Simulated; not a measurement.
# Ge4F8, a composed functional: a self-consistent calculation at fixed positions

Program: an electronic-structure code (development build), plane waves with its own PAW datasets. The cell is strained, with displaced atoms. It was generated, and needn't be a real material.

## Input

Lengths are in Å, energies in eV and positions fractional. Keys for the starting density, mixing and convergence are left out.

```yaml
crystal:
  lattice:
    - [4.715792, -0.03468, -0.015741]
    - [-0.038206, 5.122139, 0.001186]
    - [-0.027946, 0.00191, 8.434775]
  atoms:
    - { symbol: Ge, position: [0.221621, 0.027075, 0.121463] }
    - { symbol: Ge, position: [0.275096, 0.004554, 0.623143] }
    - { symbol: Ge, position: [0.750436, 0.503462, 0.881257] }
    - { symbol: Ge, position: [0.76641, 0.53581, 0.355506] }
    - { symbol: F, position: [0.973332, 0.057396, 0.979461] }
    - { symbol: F, position: [0.541335, 0.918129, 0.496448] }
    - { symbol: F, position: [0.439835, 0.408837, 0.029127] }
    - { symbol: F, position: [0.056046, 0.567964, 0.526307] }
    - { symbol: F, position: [0.055905, 0.252499, 0.265075] }
    - { symbol: F, position: [0.40871, 0.749131, 0.76287] }
    - { symbol: F, position: [0.56101, 0.226552, 0.73391] }
    - { symbol: F, position: [0.935052, 0.726706, 0.216828] }
kpoints:
  mp_grid: { grid: [4, 4, 2], shift: [0.5, 0.5, 0.5] }
magnetization:
  spin_polarized: false
scf:
  occupations: { method: gaussian, width: 0.0329 }
  lower_state_search: "off"
hamiltonian:
  pseudopotentials: { kind: paw }
  xc: { exchange: { b88: 0.32, pbe: 0.68 }, correlation: lyp }
basis:
  ecutwfc: 420
```

## Result

- Free energy: -23674.4070 eV per cell, -1972.8673 eV per atom (its zero depends on the PAW datasets)
- Energy extrapolated to zero smearing: -23674.4070 eV per cell
- Valence electrons: 112
- k-points at the start of the run: 16
- Spin: not polarised

Electrons near each atom are the smooth valence density's integral over a sphere (radii in Å: Ge 1.40, F 0.96). The spheres may overlap, only waves up to 11 Å⁻¹ are summed, and the values aren't ionic charges.

| Atom | Electrons |
|---|---|
| Ge 1 | 13.68 |
| Ge 2 | 13.61 |
| Ge 3 | 12.44 |
| Ge 4 | 13.28 |
| F 5 | 6.80 |
| F 6 | 6.78 |
| F 7 | 6.67 |
| F 8 | 6.66 |
| F 9 | 6.74 |
| F 10 | 6.71 |
| F 11 | 6.72 |
| F 12 | 6.81 |

Long-wave Fourier components of the smooth valence density, as its integral over the cell times exp(-iG·r), in electrons:

| h k l | d, Å | Re | Im |
|---|---|---|---|
| 0 0 1 | 8.435 | 2.05 | -0.57 |
| 0 1 0 | 5.122 | 0.41 | 0.60 |
| 1 0 0 | 4.715 | 2.08 | -2.52 |
| 0 1 1 | 4.379 | -1.15 | -6.78 |
| 0 1 -1 | 4.377 | -0.67 | -14.3 |
| 0 0 2 | 4.217 | -1.13 | -4.49 |
| 1 0 -1 | 4.128 | 0.79 | 23.1 |
| 1 0 1 | 4.104 | 5.69 | -21.6 |
| 1 -1 0 | 3.495 | 1.70 | -34.9 |
| 1 1 0 | 3.444 | -6.51 | -33.5 |
| 0 1 2 | 3.256 | 0.01 | -34.0 |
| 0 1 -2 | 3.255 | 5.92 | 34.0 |
| 1 -1 -1 | 3.235 | 23.6 | 10.8 |
| 1 -1 1 | 3.223 | 21.5 | -17.7 |

This state isn't known to be the ground state.
